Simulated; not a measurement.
# Ge2Lu2Au2, a composed functional: a self-consistent calculation at fixed positions

Program: an electronic-structure code (development build), plane waves with its own PAW datasets. The cell is a known structure type with other elements put in, at an estimated volume, with no exact symmetry. It was generated, and needn't be a real material.

## Input

Lengths are in Å, energies in eV and positions fractional. Keys for the starting density, mixing and convergence are left out.

```yaml
crystal:
  lattice:
    - [4.44367022, -0.00034542, -0.00206541]
    - [-2.22213494, 3.84607747, 0.00128847]
    - [-0.00335692, 0.00048014, 7.21163102]
  atoms:
    - { symbol: Ge, position: [0.253355, 0.687647, 0.288623] }
    - { symbol: Ge, position: [0.733519, 0.341164, 0.785287] }
    - { symbol: Lu, position: [0.01694, 0.055799, 0.026292] }
    - { symbol: Lu, position: [0.01678, 0.003789, 0.5011] }
    - { symbol: Au, position: [0.346063, 0.710457, 0.733757] }
    - { symbol: Au, position: [0.653001, 0.390538, 0.243758] }
kpoints:
  mp_grid: { grid: [5, 5, 3], shift: [0.0, 0.0, 0.5] }
magnetization:
  spin_polarized: false
scf:
  occupations: { method: fermi_dirac }
  lower_state_search: "off"
hamiltonian:
  pseudopotentials: { kind: paw }
  xc: { exchange: r2scan, correlation: pbe }
basis:
  ecutwfc: 500
```

## Result

- Free energy: -64414.3716 eV per cell, -10735.7286 eV per atom (its zero depends on the PAW datasets)
- Energy extrapolated to zero smearing: -64414.3512 eV per cell
- Valence electrons: 116
- k-points at the start of the run: 38
- Spin: not polarised

Electrons near each atom are the smooth valence density's integral over a sphere (radii in Å: Ge 1.40, Lu 1.40, Au 1.40). The spheres may overlap, only waves up to 11 Å⁻¹ are summed, and the values aren't ionic charges.

| Atom | Electrons |
|---|---|
| Ge 1 | 13.31 |
| Ge 2 | 13.20 |
| Lu 3 | 22.78 |
| Lu 4 | 22.85 |
| Au 5 | 18.05 |
| Au 6 | 18.08 |

Long-wave Fourier components of the smooth valence density, as the integral over the cell of the density times exp(-iG·r), in electrons:

| h k l | d, Å | Re | Im |
|---|---|---|---|
| 0 0 1 | 7.212 | -1.67 | -3.61 |
| 1 -1 0 | 3.848 | 9.08 | -2.85 |
| 1 0 0 | 3.848 | 21.2 | -4.24 |
| 0 1 0 | 3.846 | 13.1 | -1.47 |
| 0 0 2 | 3.606 | -8.98 | -0.58 |
| 1 -1 -1 | 3.396 | 12.1 | 10.9 |
| 1 0 -1 | 3.396 | -0.70 | 9.98 |
| 1 -1 1 | 3.394 | -10.9 | -6.99 |
| 0 1 1 | 3.394 | -5.62 | -9.21 |
| 1 0 1 | 3.393 | 0.71 | 2.73 |
| 0 1 -1 | 3.393 | 2.16 | -14.2 |
| 1 -1 -2 | 2.632 | 48.3 | 17.5 |
| 1 0 -2 | 2.632 | 44.3 | 0.68 |
| 0 1 2 | 2.631 | 46.6 | -16.9 |

This state isn't known to be the ground state.
